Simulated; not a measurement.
# Ag2Ga2Se4, r2SCAN: a self-consistent calculation at fixed positions

Program: an electronic-structure code (development build), plane waves with its own PAW datasets. The cell is strained, with displaced atoms. It was generated, and needn't be a real material.

## Input

Lengths are in Å, energies in eV and positions fractional. Keys for the starting density, mixing and convergence are left out.

```yaml
crystal:
  lattice:
    - [0.012382, 6.002482, 0.115568]
    - [5.985023, 0.012382, 0.041714]
    - [2.960711, 2.902177, -5.646644]
  atoms:
    - { symbol: Ag, position: [0.980933, 0.036386, 0.004493] }
    - { symbol: Ag, position: [0.752524, 0.293387, 0.489507] }
    - { symbol: Ga, position: [0.46581, 0.480403, 0.006914] }
    - { symbol: Ga, position: [0.240556, 0.748202, 0.486515] }
    - { symbol: Se, position: [0.347795, 0.336, 0.777984] }
    - { symbol: Se, position: [0.58459, 0.154569, 0.255017] }
    - { symbol: Se, position: [0.835211, 0.826912, 0.789715] }
    - { symbol: Se, position: [0.13313, 0.641442, 0.269939] }
kpoints:
  mp_grid: { grid: [4, 4, 3], shift: [0.5, 0.0, 0.5] }
magnetization:
  spin_polarized: false
scf:
  occupations: { method: fermi_dirac }
  lower_state_search: "off"
hamiltonian:
  pseudopotentials: { kind: paw }
  xc: r2scan
basis:
  ecutwfc: 500
```

## Result

- Free energy: -44703.8936 eV per cell, -5587.9867 eV per atom (its zero depends on the PAW datasets)
- Energy extrapolated to zero smearing: -44703.8932 eV per cell
- Valence electrons: 128
- k-points at the start of the run: 24
- Spin: not polarised

Electrons near each atom are the smooth valence density's integral over a sphere (radii in Å: Ag 1.40, Ga 1.40, Se 1.40). The spheres may overlap, only waves up to 11 Å⁻¹ are summed, and the values aren't ionic charges.

| Atom | Electrons |
|---|---|
| Ag 1 | 18.13 |
| Ag 2 | 18.05 |
| Ga 3 | 12.05 |
| Ga 4 | 11.99 |
| Se 5 | 15.20 |
| Se 6 | 15.12 |
| Se 7 | 15.00 |
| Se 8 | 15.25 |

Long-wave Fourier components of the smooth valence density, as the integral over the cell of the density times exp(-iG·r), in electrons:

| h k l | d, Å | Re | Im |
|---|---|---|---|
| 0 0 1 | 5.722 | 3.84 | -3.52 |
| 1 0 0 | 5.397 | 2.76 | 2.25 |
| 0 1 0 | 5.333 | -1.26 | -10.1 |
| 0 1 1 | 5.274 | 9.40 | -0.05 |
| 1 0 1 | 5.233 | 0.49 | -1.96 |
| 1 1 1 | 4.245 | 0.34 | -7.41 |
| 1 -1 0 | 4.229 | 0.74 | -6.07 |
| 1 1 0 | 3.470 | 35.8 | 43.0 |
| 1 -1 -1 | 3.429 | 56.4 | -36.8 |
| 1 -1 1 | 3.374 | 47.4 | 55.2 |
| 1 1 2 | 3.352 | 42.1 | -45.4 |
| 1 0 -1 | 3.275 | 6.00 | -4.18 |
| 0 1 -1 | 3.236 | 9.39 | -1.02 |
| 0 1 2 | 3.197 | -1.76 | -7.86 |

This state isn't known to be the ground state.
